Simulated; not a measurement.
# CaTe, r2SCAN: a self-consistent calculation at fixed positions

Program: an electronic-structure code (development build), plane waves with its own PAW datasets. The cell matches entry 1010881 of the Crystallography Open Database, at 1.002 times its volume per atom.

## Input

Lengths are in Å, energies in eV and positions fractional. Keys for the starting density, mixing and convergence are left out.

```yaml
crystal:
  lattice:
    - [0.0, 3.174331, 3.174331]
    - [3.174331, 0.0, 3.174331]
    - [3.174331, 3.174331, 0.0]
  symmetry: { detect: false, time_reversal: true }
  atoms:
    - { symbol: Ca, position: [0.0, 0.0, 0.0], spin: 0.5 }
    - { symbol: Te, position: [0.5, 0.5, 0.5], spin: 0.5 }
kpoints:
  mp_grid: { grid: [5, 5, 5], shift: [0.0, 0.0, 0.0] }
magnetization:
  spin_polarized: true
scf:
  occupations: { method: fermi_dirac, width: 0.0259 }
hamiltonian:
  pseudopotentials: { kind: paw }
  xc: r2scan
basis:
  ecutwfc: 500
total_charge: -1.0
```

## Result

- Free energy: -8810.5156 eV per cell, -4405.2578 eV per atom (its zero depends on the PAW datasets)
- Energy extrapolated to zero smearing: -8810.5132 eV per cell
- Valence electrons: 27
- k-points at the start of the run: 63
- Spin: collinear, with every site's spin moment under 0.01 μB

Electrons near each atom are the smooth valence density's integral over a sphere (radii in Å: Ca 1.40, Te 1.40). The spheres may overlap, only waves up to 11 Å⁻¹ are summed, and the values aren't ionic charges.

| Atom | Electrons |
|---|---|
| Ca 1 | 8.63 |
| Te 2 | 14.39 |

Long-wave Fourier components of the smooth valence density, as its integral over the cell times exp(-iG·r), in electrons:

| h k l | d, Å | Re | Im |
|---|---|---|---|
| 0 0 1 | 3.665 | -4.53 | 0.00 |
| 0 1 0 | 3.665 | -4.53 | 0.00 |
| 1 0 0 | 3.665 | -4.53 | 0.00 |
| 1 1 1 | 3.665 | -4.53 | 0.00 |
| 0 1 1 | 3.174 | 15.7 | 0.00 |
| 1 0 1 | 3.174 | 15.7 | 0.00 |
| 1 1 0 | 3.174 | 15.7 | 0.00 |
| 1 2 1 | 2.245 | 11.1 | 0.00 |
| 2 1 1 | 2.245 | 11.1 | 0.00 |
| 0 1 -1 | 2.245 | 11.1 | 0.00 |
| 1 0 -1 | 2.245 | 11.1 | 0.00 |
| 1 1 2 | 2.245 | 11.1 | 0.00 |
| 1 -1 0 | 2.245 | 11.1 | 0.00 |
| 0 1 2 | 1.914 | -2.18 | 0.00 |

This state isn't known to be the ground state.
